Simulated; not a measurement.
# B8Cr5Tl, r2SCAN: a self-consistent calculation at fixed positions

Program: an electronic-structure code (development build), plane waves with its own PAW datasets. The cell is a known structure type with other elements put in, at an estimated volume. It was generated, and needn't be a real material.

## Input

Lengths are in Å, energies in eV and positions fractional. Keys for the starting density, mixing and convergence are left out.

```yaml
crystal:
  lattice:
    - [0.0, 2.859363, 0.0]
    - [7.437988, -1.429682, 0.0]
    - [1.805141, 0.0, -6.880794]
  atoms:
    - { symbol: B, position: [0.9262, 0.8524, 0.6613] }
    - { symbol: B, position: [0.0738, 0.1476, 0.3387] }
    - { symbol: Cr, position: [0.7954, 0.5908, 0.8336] }
    - { symbol: Cr, position: [0.2046, 0.4092, 0.1664] }
    - { symbol: B, position: [0.6681, 0.3362, 0.007] }
    - { symbol: B, position: [0.3319, 0.6638, 0.993] }
    - { symbol: Cr, position: [0.1571, 0.3142, 0.5181] }
    - { symbol: Cr, position: [0.8429, 0.6858, 0.4819] }
    - { symbol: B, position: [0.585, 0.17, 0.6789] }
    - { symbol: B, position: [0.415, 0.83, 0.3211] }
    - { symbol: B, position: [0.2604, 0.5208, 0.6575] }
    - { symbol: B, position: [0.7396, 0.4792, 0.3425] }
    - { symbol: Cr, position: [0.5, 0.0, 0.5] }
    - { symbol: Tl, position: [0.0, 0.0, 0.0] }
kpoints:
  mp_grid: { grid: [6, 3, 3], shift: [0.5, 0.5, 0.5] }
magnetization:
  spin_polarized: false
scf:
  occupations: { method: fermi_dirac }
  lower_state_search: "off"
hamiltonian:
  pseudopotentials: { kind: paw }
  xc: r2scan
basis:
  ecutwfc: 500
```

## Result

- Free energy: -29608.7756 eV per cell, -2114.9125 eV per atom (its zero depends on the PAW datasets)
- Energy extrapolated to zero smearing: -29608.6020 eV per cell
- Valence electrons: 107
- k-points at the start of the run: 27
- Spin: not polarised

Electrons near each atom are the smooth valence density's integral over a sphere (radii in Å: B 1.15, Cr 1.40, Tl 1.40). The spheres may overlap, only waves up to 11 Å⁻¹ are summed, and the values aren't ionic charges.

| Atom | Electrons |
|---|---|
| B 1 | 3.10 |
| B 2 | 3.10 |
| Cr 3 | 14.64 |
| Cr 4 | 14.64 |
| B 5 | 2.86 |
| B 6 | 2.86 |
| Cr 7 | 14.61 |
| Cr 8 | 14.61 |
| B 9 | 2.93 |
| B 10 | 2.93 |
| B 11 | 3.10 |
| B 12 | 3.10 |
| Cr 13 | 14.69 |
| Tl 14 | 11.34 |

Long-wave Fourier components of the smooth valence density, as its integral over the cell times exp(-iG·r), in electrons:

| h k l | d, Å | Re | Im |
|---|---|---|---|
| 0 1 0 | 7.194 | -9.80 | 0.00 |
| 0 0 1 | 6.881 | -16.9 | 0.00 |
| 0 1 1 | 5.755 | -14.2 | 0.00 |
| 0 1 -1 | 4.441 | 3.62 | 0.00 |
| 0 2 0 | 3.597 | 11.8 | 0.00 |
| 0 2 1 | 3.583 | 29.8 | 0.00 |
| 0 1 2 | 3.465 | 3.05 | 0.00 |
| 0 0 2 | 3.440 | 26.2 | 0.00 |
| 0 2 -1 | 2.900 | -1.07 | 0.00 |
| 0 2 2 | 2.878 | 16.2 | 0.00 |
| 0 1 -2 | 2.836 | 26.6 | 0.00 |
| 1 0 0 | 2.804 | 11.2 | 0.00 |
| 1 -1 0 | 2.804 | 11.2 | 0.00 |
| 1 0 1 | 2.643 | -6.01 | 0.00 |

This state isn't known to be the ground state.
